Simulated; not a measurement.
# Ge4Ni2S8, a composed functional: a self-consistent calculation at fixed positions

Program: an electronic-structure code (development build), plane waves with its own PAW datasets. The cell is a known structure type with other elements put in, then strained and with its atoms displaced. It was generated, and needn't be a real material.

## Input

Lengths are in Å, energies in eV and positions fractional. Keys for the starting density, mixing and convergence are left out.

```yaml
crystal:
  lattice:
    - [-0.016056, 5.218948, 5.240634]
    - [5.261402, 0.004321, 5.220257]
    - [5.186245, 5.123413, 0.079479]
  atoms:
    - { symbol: Ge, position: [0.628718, 0.63734, 0.609479] }
    - { symbol: Ge, position: [0.154223, 0.604315, 0.626948] }
    - { symbol: Ge, position: [0.647089, 0.613989, 0.121046] }
    - { symbol: Ge, position: [0.616614, 0.120745, 0.61946] }
    - { symbol: Ni, position: [0.014317, 0.997365, 0.997847] }
    - { symbol: Ni, position: [0.253354, 0.242075, 0.247031] }
    - { symbol: S, position: [0.414347, 0.38818, 0.388727] }
    - { symbol: S, position: [0.404186, 0.872761, 0.866277] }
    - { symbol: S, position: [0.364529, 0.394593, 0.844652] }
    - { symbol: S, position: [0.826661, 0.407107, 0.854606] }
    - { symbol: S, position: [0.862265, 0.387284, 0.386059] }
    - { symbol: S, position: [0.859602, 0.86952, 0.860278] }
    - { symbol: S, position: [0.402451, 0.86251, 0.36501] }
    - { symbol: S, position: [0.870222, 0.879593, 0.375911] }
kpoints:
  mp_grid: { grid: [3, 3, 3], shift: [0.5, 0.5, 0.0] }
magnetization:
  spin_polarized: false
scf:
  occupations: { method: fermi_dirac }
  lower_state_search: "off"
hamiltonian:
  pseudopotentials: { kind: paw }
  xc: { exchange: rpw86, correlation: none }
basis:
  ecutwfc: 420
```

## Result

- Free energy: -35991.3720 eV per cell, -2570.8123 eV per atom (its zero depends on the PAW datasets)
- Energy extrapolated to zero smearing: -35991.2344 eV per cell
- Valence electrons: 140
- k-points at the start of the run: 14
- Spin: not polarised

Electrons near each atom are the smooth valence density's integral over a sphere (radii in Å: Ge 1.40, Ni 1.38, S 1.32). The spheres may overlap, only waves up to 11 Å⁻¹ are summed, and the values aren't ionic charges.

| Atom | Electrons |
|---|---|
| Ge 1 | 12.96 |
| Ge 2 | 12.91 |
| Ge 3 | 12.93 |
| Ge 4 | 12.96 |
| Ni 5 | 17.41 |
| Ni 6 | 17.36 |
| S 7 | 5.46 |
| S 8 | 5.37 |
| S 9 | 5.44 |
| S 10 | 5.36 |
| S 11 | 5.35 |
| S 12 | 5.33 |
| S 13 | 5.36 |
| S 14 | 5.34 |

Long-wave Fourier components of the smooth valence density, as its integral over the cell times exp(-iG·r), in electrons:

| h k l | d, Å | Re | Im |
|---|---|---|---|
| 1 0 0 | 6.052 | -5.52 | 2.48 |
| 1 1 1 | 6.027 | -3.79 | -3.48 |
| 0 1 0 | 6.019 | -2.64 | 2.40 |
| 0 0 1 | 5.904 | -3.36 | 2.07 |
| 0 1 1 | 5.231 | 0.81 | -0.76 |
| 1 1 0 | 5.190 | -1.96 | -1.78 |
| 1 0 1 | 5.168 | 5.47 | -2.01 |
| 1 -1 0 | 3.709 | 30.3 | -1.45 |
| 1 2 1 | 3.706 | 30.0 | 0.68 |
| 2 1 1 | 3.698 | 29.8 | 4.78 |
| 1 0 -1 | 3.663 | 29.5 | 0.22 |
| 1 1 2 | 3.644 | 29.8 | 0.43 |
| 0 1 -1 | 3.627 | 29.4 | 1.62 |
| 0 2 1 | 3.168 | 24.7 | 28.6 |

This state isn't known to be the ground state.
